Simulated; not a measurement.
# PdCoO2, a composed functional +U: a self-consistent calculation at fixed positions

Program: an electronic-structure code (development build), plane waves with its own PAW datasets. The cell matches entry 4515175 of the Crystallography Open Database, at 0.973 times its volume per atom.

## Input

Lengths are in Å, energies in eV and positions fractional. Keys for the starting density, mixing and convergence are left out.

```yaml
crystal:
  lattice:
    - [1.40979043, 0.81394213, 5.90674936]
    - [-1.40979043, 0.81394213, 5.90674936]
    - [0.0, -1.62788427, 5.90674936]
  atoms:
    - { symbol: Pd, position: [0.0, 0.0, 0.0] }
    - { symbol: Co, position: [0.5, 0.5, 0.5] }
    - { symbol: O, position: [0.11215, 0.11215, 0.11215] }
    - { symbol: O, position: [0.88785, 0.88785, 0.88785] }
kpoints:
  mp_grid: { grid: [7, 7, 7], shift: [0.0, 0.0, 0.0] }
magnetization:
  spin_polarized: false
scf:
  occupations: { method: gaussian, width: 0.0128 }
  lower_state_search: "off"
hamiltonian:
  pseudopotentials: { kind: paw }
  xc: { exchange: rpw86, correlation: lyp }
  hubbard:
    projectors: all-electron-ortho-atomic
    sites: [{ species: Co, l: d, u_eff: 3.19 }]
basis:
  ecutwfc: 420
```

## Result

- Free energy: -13312.6466 eV per cell, -3328.1617 eV per atom (its zero depends on the PAW datasets)
- Energy extrapolated to zero smearing: -13312.6465 eV per cell
- Valence electrons: 47
- k-points at the start of the run: 44
- Spin: not polarised

Electrons near each atom are the smooth valence density's integral over a sphere (radii in Å: Pd 1.40, Co 1.39, O 0.95). The spheres may overlap, only waves up to 11 Å⁻¹ are summed, and the values aren't ionic charges.

| Atom | Electrons |
|---|---|
| Pd 1 | 17.50 |
| Co 2 | 18.07 |
| O 3 | 5.81 |
| O 4 | 5.81 |

Eigenvalues of the Hubbard occupation matrices (for one spin):

- Co 2 3d: 0.36 0.36 0.99 0.99 0.99

Long-wave Fourier components of the smooth valence density, as its integral over the cell times exp(-iG·r), in electrons:

| h k l | d, Å | Re | Im |
|---|---|---|---|
| 1 1 1 | 5.907 | -5.31 | 0.00 |
| 2 2 2 | 2.953 | 19.8 | 0.00 |
| 0 1 0 | 2.419 | 4.09 | 0.00 |
| 1 0 0 | 2.419 | 4.09 | 0.00 |
| 0 0 1 | 2.419 | 4.09 | 0.00 |
| 0 1 1 | 2.354 | 21.2 | 0.00 |
| 1 0 1 | 2.354 | 21.2 | 0.00 |
| 1 1 0 | 2.354 | 21.2 | 0.00 |
| 1 2 1 | 2.139 | 12.0 | 0.00 |
| 2 1 1 | 2.139 | 12.0 | 0.00 |
| 1 1 2 | 2.139 | 12.0 | 0.00 |
| 1 2 2 | 2.011 | -7.82 | 0.00 |
| 2 1 2 | 2.011 | -7.82 | 0.00 |
| 2 2 1 | 2.011 | -7.82 | 0.00 |

This state isn't known to be the ground state.
